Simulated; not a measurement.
# Br2Cl4Cu2S2, r2SCAN: a self-consistent calculation at fixed positions

Program: an electronic-structure code (development build), plane waves with its own PAW datasets. The cell is a known structure type with other elements put in, then strained and with its atoms displaced. It was generated, and needn't be a real material.

## Input

Lengths are in Å, energies in eV and positions fractional. Keys for the starting density, mixing and convergence are left out.

```yaml
crystal:
  lattice:
    - [3.926968, -0.004733, -0.001156]
    - [1.971107, -6.320203, 0.004939]
    - [0.002504, 0.00742, -8.511218]
  atoms:
    - { symbol: Br, position: [0.308703, 0.415205, 0.751104] }
    - { symbol: Br, position: [0.724071, 0.600725, 0.270334] }
    - { symbol: Cl, position: [0.369351, 0.316302, 0.433267] }
    - { symbol: Cl, position: [0.661105, 0.652961, 0.939828] }
    - { symbol: Cl, position: [0.674183, 0.682214, 0.550338] }
    - { symbol: Cl, position: [0.29031, 0.306356, 0.082496] }
    - { symbol: Cu, position: [0.999804, 0.042282, 0.499383] }
    - { symbol: Cu, position: [0.033996, 0.005288, 0.998874] }
    - { symbol: S, position: [0.975609, 0.109067, 0.746557] }
    - { symbol: S, position: [0.083935, 0.862798, 0.213827] }
kpoints:
  mp_grid: { grid: [5, 3, 2], shift: [0.0, 0.0, 0.0] }
magnetization:
  spin_polarized: false
scf:
  occupations: { method: fermi_dirac, width: 0.0277 }
  lower_state_search: "off"
hamiltonian:
  pseudopotentials: { kind: paw }
  xc: r2scan
basis:
  ecutwfc: 500
```

## Result

- Free energy: -24990.6381 eV per cell, -2499.0638 eV per atom (its zero depends on the PAW datasets)
- Energy extrapolated to zero smearing: -24990.6267 eV per cell
- Valence electrons: 92
- k-points at the start of the run: 16
- Spin: not polarised

Electrons near each atom are the smooth valence density's integral over a sphere (radii in Å: Br 1.40, Cl 1.28, Cu 1.40, S 1.32). The spheres may overlap, only waves up to 11 Å⁻¹ are summed, and the values aren't ionic charges.

| Atom | Electrons |
|---|---|
| Br 1 | 5.80 |
| Br 2 | 5.85 |
| Cl 3 | 6.12 |
| Cl 4 | 6.08 |
| Cl 5 | 6.11 |
| Cl 6 | 6.10 |
| Cu 7 | 18.26 |
| Cu 8 | 18.60 |
| S 9 | 5.21 |
| S 10 | 5.27 |

Long-wave Fourier components of the smooth valence density, as its integral over the cell times exp(-iG·r), in electrons:

| h k l | d, Å | Re | Im |
|---|---|---|---|
| 0 0 1 | 8.511 | -0.03 | -1.13 |
| 0 1 0 | 6.318 | 21.9 | -4.94 |
| 0 1 -1 | 5.077 | -2.40 | 3.58 |
| 0 1 1 | 5.069 | 4.80 | 4.20 |
| 0 0 2 | 4.256 | 30.3 | -0.56 |
| 1 1 0 | 3.753 | 24.5 | -9.07 |
| 1 0 0 | 3.748 | 27.0 | -4.28 |
| 0 1 -2 | 3.532 | 26.8 | -1.75 |
| 0 1 2 | 3.527 | 26.5 | -6.00 |
| 1 1 1 | 3.434 | 1.64 | 0.82 |
| 1 1 -1 | 3.434 | -1.04 | -2.70 |
| 1 0 1 | 3.431 | 0.53 | -4.90 |
| 1 0 -1 | 3.428 | 2.73 | -5.06 |
| 0 2 0 | 3.159 | 20.9 | -9.77 |

This state isn't known to be the ground state.
